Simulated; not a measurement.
# Ag5S4PCl2, r2SCAN: a self-consistent calculation at fixed positions

Program: an electronic-structure code (development build), plane waves with its own PAW datasets. The cell is strained, with displaced atoms. It was generated, and needn't be a real material.

## Input

Lengths are in Å, energies in eV and positions fractional. Keys for the starting density, mixing and convergence are left out.

```yaml
crystal:
  lattice:
    - [-7.190698, 0.059557, 0.044143]
    - [-0.037379, 0.01899, 6.128861]
    - [-0.063397, 5.456618, 3.081265]
  atoms:
    - { symbol: Ag, position: [0.515403, 0.393506, 0.030732] }
    - { symbol: Ag, position: [0.794409, 0.71158, 0.374543] }
    - { symbol: Ag, position: [0.198247, 0.020856, 0.697802] }
    - { symbol: Ag, position: [0.240471, 0.705438, 0.383604] }
    - { symbol: Ag, position: [0.733971, 0.040574, 0.62576] }
    - { symbol: S, position: [0.978412, 0.411801, 0.670195] }
    - { symbol: S, position: [0.024812, 0.147687, 0.311411] }
    - { symbol: P, position: [0.0201, 0.478132, 0.964666] }
    - { symbol: S, position: [0.25653, 0.621631, 0.036602] }
    - { symbol: S, position: [0.770252, 0.669017, 0.015298] }
    - { symbol: Cl, position: [0.499928, 0.938859, 0.35567] }
    - { symbol: Cl, position: [0.525437, 0.292748, 0.653248] }
kpoints:
  mp_grid: { grid: [3, 4, 4], shift: [0.0, 0.5, 0.0] }
magnetization:
  spin_polarized: false
scf:
  occupations: { method: fermi_dirac }
  lower_state_search: "off"
hamiltonian:
  pseudopotentials: { kind: paw }
  xc: r2scan
basis:
  ecutwfc: 500
```

## Result

- Free energy: -44571.8893 eV per cell, -3714.3241 eV per atom (its zero depends on the PAW datasets)
- Energy extrapolated to zero smearing: -44571.8892 eV per cell
- Valence electrons: 138
- k-points at the start of the run: 24
- Spin: not polarised

Electrons near each atom are the smooth valence density's integral over a sphere (radii in Å: Ag 1.40, S 1.32, P 1.39, Cl 1.28). The spheres may overlap, only waves up to 11 Å⁻¹ are summed, and the values aren't ionic charges.

| Atom | Electrons |
|---|---|
| Ag 1 | 18.12 |
| Ag 2 | 18.20 |
| Ag 3 | 18.06 |
| Ag 4 | 18.10 |
| Ag 5 | 18.25 |
| S 6 | 5.52 |
| S 7 | 5.46 |
| P 8 | 5.15 |
| S 9 | 5.67 |
| S 10 | 5.49 |
| Cl 11 | 6.37 |
| Cl 12 | 6.37 |

Long-wave Fourier components of the smooth valence density, as its integral over the cell times exp(-iG·r), in electrons:

| h k l | d, Å | Re | Im |
|---|---|---|---|
| 1 0 0 | 7.190 | -5.35 | 2.23 |
| 0 0 1 | 5.447 | -22.9 | 0.67 |
| 0 1 1 | 5.355 | -2.35 | 5.53 |
| 0 1 0 | 5.327 | 4.49 | 12.5 |
| 1 0 1 | 4.376 | -12.3 | -1.34 |
| 1 1 1 | 4.334 | 12.0 | 3.63 |
| 1 0 -1 | 4.308 | -14.7 | -7.38 |
| 1 1 0 | 4.286 | 9.99 | 12.0 |
| 1 -1 0 | 4.275 | 3.85 | -11.7 |
| 1 -1 -1 | 4.257 | 10.7 | -11.0 |
| 2 0 0 | 3.595 | -26.8 | -9.22 |
| 0 1 2 | 3.132 | -60.8 | -13.0 |
| 0 1 -1 | 3.116 | -47.6 | -37.3 |
| 0 2 1 | 3.064 | 3.60 | 51.8 |

This state isn't known to be the ground state.
